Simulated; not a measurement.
# NaCrS2, PBE: a self-consistent calculation at fixed positions

Program: an electronic-structure code (development build), plane waves with its own PAW datasets. The cell matches entry 9012109 of the Crystallography Open Database, at 1.010 times its volume per atom.

## Input

Lengths are in Å, energies in eV and positions fractional. Keys for the starting density, mixing and convergence are left out.

```yaml
crystal:
  lattice:
    - [1.782932, 3.088128, 0.0]
    - [-1.782932, 3.088128, 0.0]
    - [0.0, -2.058749, 6.518286]
  atoms:
    - { symbol: Na, position: [0.5, 0.5, 0.5] }
    - { symbol: Cr, position: [0.0, 0.0, 0.0] }
    - { symbol: S, position: [0.2662, 0.2662, 0.7986] }
    - { symbol: S, position: [0.7338, 0.7338, 0.2014] }
kpoints:
  mp_grid: { grid: [6, 6, 3], shift: [0.0, 0.0, 0.5] }
magnetization:
  spin_polarized: false
scf:
  occupations: { method: fermi_dirac }
  lower_state_search: "off"
hamiltonian:
  pseudopotentials: { kind: paw }
  xc: pbe
basis:
  ecutwfc: 420
```

## Result

- Free energy: -6670.8684 eV per cell, -1667.7171 eV per atom (its zero depends on the PAW datasets)
- Energy extrapolated to zero smearing: -6670.7627 eV per cell
- Valence electrons: 35
- k-points at the start of the run: 34
- Spin: not polarised

Electrons near each atom are the smooth valence density's integral over a sphere (radii in Å: Na 1.40, Cr 1.40, S 1.32). The spheres may overlap, only waves up to 11 Å⁻¹ are summed, and the values aren't ionic charges.

| Atom | Electrons |
|---|---|
| Na 1 | 8.31 |
| Cr 2 | 13.33 |
| S 3 | 5.39 |
| S 4 | 5.39 |

Long-wave Fourier components of the smooth valence density, as its integral over the cell times exp(-iG·r), in electrons:

| h k l | d, Å | Re | Im |
|---|---|---|---|
| 0 0 1 | 6.518 | 7.49 | 0.00 |
| 0 0 2 | 3.259 | 11.7 | 0.00 |
| 0 1 0 | 3.050 | 2.21 | 0.00 |
| 1 0 0 | 3.050 | 2.21 | 0.00 |
| 1 1 -1 | 3.050 | 2.21 | 0.00 |
| 0 1 -1 | 2.945 | 10.8 | 0.00 |
| 1 0 -1 | 2.945 | 10.8 | 0.00 |
| 1 1 0 | 2.945 | 10.8 | 0.00 |
| 0 1 1 | 2.611 | 18.3 | 0.00 |
| 1 0 1 | 2.611 | 18.3 | 0.00 |
| 1 1 -2 | 2.611 | 18.3 | 0.00 |
| 0 1 -2 | 2.424 | 0.34 | 0.00 |
| 1 0 -2 | 2.424 | 0.34 | 0.00 |
| 1 1 1 | 2.424 | 0.34 | 0.00 |

This state isn't known to be the ground state.
